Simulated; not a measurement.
# CaTiO3, a composed functional: a self-consistent calculation at fixed positions

Program: an electronic-structure code (development build), plane waves with its own PAW datasets. The cell is strained, with displaced atoms. It was generated, and needn't be a real material.

## Input

Lengths are in Å, energies in eV and positions fractional. Keys for the starting density, mixing and convergence are left out.

```yaml
crystal:
  lattice:
    - [3.982549, -0.093527, 0.097663]
    - [-0.093527, 3.962005, 0.021008]
    - [0.097663, 0.021008, 4.098208]
  atoms:
    - { symbol: Ca, position: [0.001299, 0.966365, 0.022561] }
    - { symbol: Ti, position: [0.51726, 0.536091, 0.491273], spin: 1.0 }
    - { symbol: O, position: [0.970278, 0.511525, 0.509358] }
    - { symbol: O, position: [0.515388, 0.022687, 0.503387] }
    - { symbol: O, position: [0.512322, 0.48969, 0.002046] }
kpoints:
  mp_grid: { grid: [3, 3, 3], shift: [0, 0, 0] }
magnetization:
  spin_polarized: true
scf:
  occupations: { method: fermi_dirac }
hamiltonian:
  pseudopotentials: { kind: paw }
  xc:
    exchange: hjs_pbesol
    correlation: pbesol
    exx: { coeff: 0.157, omega: 0.273 }
basis:
  ecutwfc: 420
```

## Result

The hybrid ran on the mesh above. Its free energy and density were then corrected to a 5×5×5 mesh, by adding the change that a PBEsol run showed between the two meshes.

- Free energy: -5970.0464 eV per cell, -1194.0093 eV per atom (its zero depends on the PAW datasets)
- Valence electrons: 40
- k-points at the start of the run: 14
- Spin: collinear, with every site's spin moment under 0.01 μB

Electrons near each atom are the smooth valence density's integral over a sphere (radii in Å: Ca 1.40, Ti 1.40, O 0.95). The spheres may overlap, only waves up to 11 Å⁻¹ are summed, and the values aren't ionic charges.

| Atom | Electrons |
|---|---|
| Ca 1 | 8.26 |
| Ti 2 | 11.76 |
| O 3 | 5.71 |
| O 4 | 5.69 |
| O 5 | 5.65 |

Long-wave Fourier components of the smooth valence density, as the integral over the cell of the density times exp(-iG·r), in electrons:

| h k l | d, Å | Re | Im |
|---|---|---|---|
| 0 0 1 | 4.094 | -7.07 | -1.12 |
| 1 0 0 | 3.976 | -7.00 | 2.78 |
| 0 1 0 | 3.958 | -6.91 | 2.67 |
| 1 0 1 | 2.924 | 7.87 | -1.90 |
| 1 -1 0 | 2.874 | 7.75 | -2.34 |
| 0 1 1 | 2.863 | 7.69 | -0.89 |
| 0 1 -1 | 2.829 | 7.14 | 0.05 |
| 1 0 -1 | 2.785 | 7.59 | -1.52 |
| 1 1 0 | 2.741 | 7.15 | -0.69 |
| 1 -1 1 | 2.382 | 9.60 | -2.31 |
| 1 -1 -1 | 2.324 | 9.40 | 0.24 |
| 1 1 1 | 2.323 | 9.71 | 1.04 |
| 1 1 -1 | 2.235 | 9.18 | 3.36 |
| 0 0 2 | 2.047 | 17.8 | -1.08 |

This state isn't known to be the ground state. A hybrid can settle in a wrong state on a partly filled d or f shell, so these values are doubtful.
